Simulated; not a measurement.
# FeCl6, LDA: a self-consistent calculation at fixed positions

Program: an electronic-structure code (development build), plane waves with its own PAW datasets. The cell is a crystal's, with a point defect. It was generated, and needn't be a real material.

## Input

Lengths are in Å, energies in eV and positions fractional. Keys for the starting density, mixing and convergence are left out.

```yaml
crystal:
  lattice:
    - [6.640103, -0.004148, 0.000816]
    - [-0.002634, 3.258088, -4.854858]
    - [-2.580145, 1.992853, 4.853756]
  atoms:
    - { symbol: Fe, position: [0.009039, 0.337685, 0.691315] }
    - { symbol: Cl, position: [0.239115, 0.477226, 0.512796] }
    - { symbol: Cl, position: [0.274798, 0.718002, 0.186884] }
    - { symbol: Cl, position: [0.19451, 0.039773, 0.79259] }
    - { symbol: Cl, position: [0.776592, 0.584396, 0.501471] }
    - { symbol: Cl, position: [0.743321, 0.258342, 0.824812] }
    - { symbol: Cl, position: [0.772686, 0.947543, 0.216438] }
kpoints:
  mp_grid: { grid: [3, 4, 4], shift: [0.0, 0.0, 0.0] }
magnetization:
  spin_polarized: false
scf:
  occupations: { method: tetrahedron }
  lower_state_search: "off"
hamiltonian:
  pseudopotentials: { kind: paw }
  xc: lda
basis:
  ecutwfc: 420
```

## Result

- Free energy: -10684.0970 eV per cell, -1526.2996 eV per atom (its zero depends on the PAW datasets)
- Valence electrons: 58
- k-points at the start of the run: 26
- Spin: not polarised

Electrons near each atom are the smooth valence density's integral over a sphere (radii in Å: Fe 1.40, Cl 1.28). The spheres may overlap, only waves up to 11 Å⁻¹ are summed, and the values aren't ionic charges.

| Atom | Electrons |
|---|---|
| Fe 1 | 15.57 |
| Cl 2 | 5.95 |
| Cl 3 | 5.98 |
| Cl 4 | 5.98 |
| Cl 5 | 5.96 |
| Cl 6 | 5.97 |
| Cl 7 | 6.01 |

Long-wave Fourier components of the smooth valence density, as its integral over the cell times exp(-iG·r), in electrons:

| h k l | d, Å | Re | Im |
|---|---|---|---|
| 1 0 0 | 5.712 | 17.2 | -0.49 |
| 1 0 -1 | 4.860 | -7.38 | -13.8 |
| 0 1 0 | 4.857 | -8.16 | -9.44 |
| 0 1 -1 | 4.854 | -9.07 | 8.28 |
| 1 -1 0 | 4.363 | -8.63 | 13.5 |
| 1 1 -1 | 4.359 | -8.50 | 8.55 |
| 0 0 1 | 4.358 | -8.13 | 12.5 |
| 2 0 -1 | 3.274 | -7.53 | -11.6 |
| 1 -1 1 | 3.270 | -3.87 | -8.55 |
| 1 1 0 | 3.269 | -2.67 | -8.74 |
| 1 -1 -1 | 2.926 | 1.21 | 1.11 |
| 1 1 -2 | 2.924 | 0.54 | 2.10 |
| 0 2 -1 | 2.923 | 3.03 | 2.33 |
| 2 0 0 | 2.856 | -6.82 | -1.02 |

This state isn't known to be the ground state.
